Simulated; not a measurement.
# Hf2Au, PBE with spin-orbit coupling: a self-consistent calculation at fixed positions

Program: an electronic-structure code (development build), plane waves with its own PAW datasets. The cell matches entry 1510176 of the Crystallography Open Database, at 1.035 times its volume per atom.

## Input

Lengths are in Å, energies in eV and positions fractional. Keys for the starting density, mixing and convergence are left out.

```yaml
crystal:
  lattice:
    - [0.0, 3.268498, 0.0]
    - [3.268498, 0.0, 0.0]
    - [1.634249, 1.634249, -5.870378]
  atoms:
    - { symbol: Hf, position: [0.34, 0.34, 0.32] }
    - { symbol: Hf, position: [0.66, 0.66, 0.68] }
    - { symbol: Au, position: [0.0, 0.0, 0.0] }
kpoints:
  mp_grid: { grid: [6, 6, 3], shift: [0.5, 0.5, 0.5] }
magnetization:
  noncollinear: true
  spin_orbit: true
scf:
  occupations: { method: fermi_dirac }
hamiltonian:
  pseudopotentials: { kind: paw_fr }
  xc: pbe
basis:
  ecutwfc: 420
```

## Result

- Free energy: -44668.1433 eV per cell, -14889.3811 eV per atom (its zero depends on the PAW datasets)
- Energy extrapolated to zero smearing: -44668.1187 eV per cell
- Valence electrons: 71
- k-points at the start of the run: 33
- Spin: spinor wavefunctions, with every site's spin moment under 0.01 μB

Electrons near each atom are the smooth valence density's integral over a sphere (radii in Å: Hf 1.40, Au 1.40). The spheres may overlap, only waves up to 11 Å⁻¹ are summed, and the values aren't ionic charges.

| Atom | Electrons |
|---|---|
| Hf 1 | 23.90 |
| Hf 2 | 23.90 |
| Au 3 | 17.95 |

Long-wave Fourier components of the smooth valence density, as its integral over the cell times exp(-iG·r), in electrons:

| h k l | d, Å | Re | Im |
|---|---|---|---|
| 0 0 1 | 5.870 | -3.08 | 0.00 |
| 0 1 0 | 3.149 | -6.94 | 0.00 |
| 0 1 1 | 3.149 | -6.95 | 0.00 |
| 1 0 0 | 3.149 | -6.94 | 0.00 |
| 1 0 1 | 3.149 | -6.95 | 0.00 |
| 0 0 2 | 2.935 | -10.2 | 0.00 |
| 0 1 2 | 2.509 | 39.7 | 0.00 |
| 0 1 -1 | 2.509 | 39.7 | 0.00 |
| 1 0 2 | 2.509 | 39.7 | 0.00 |
| 1 0 -1 | 2.509 | 39.7 | 0.00 |
| 1 1 1 | 2.311 | 36.9 | 0.00 |
| 1 -1 0 | 2.311 | 36.9 | 0.00 |
| 1 1 0 | 2.151 | -3.28 | 0.00 |
| 1 1 2 | 2.151 | -3.28 | 0.00 |

This state isn't known to be the ground state.
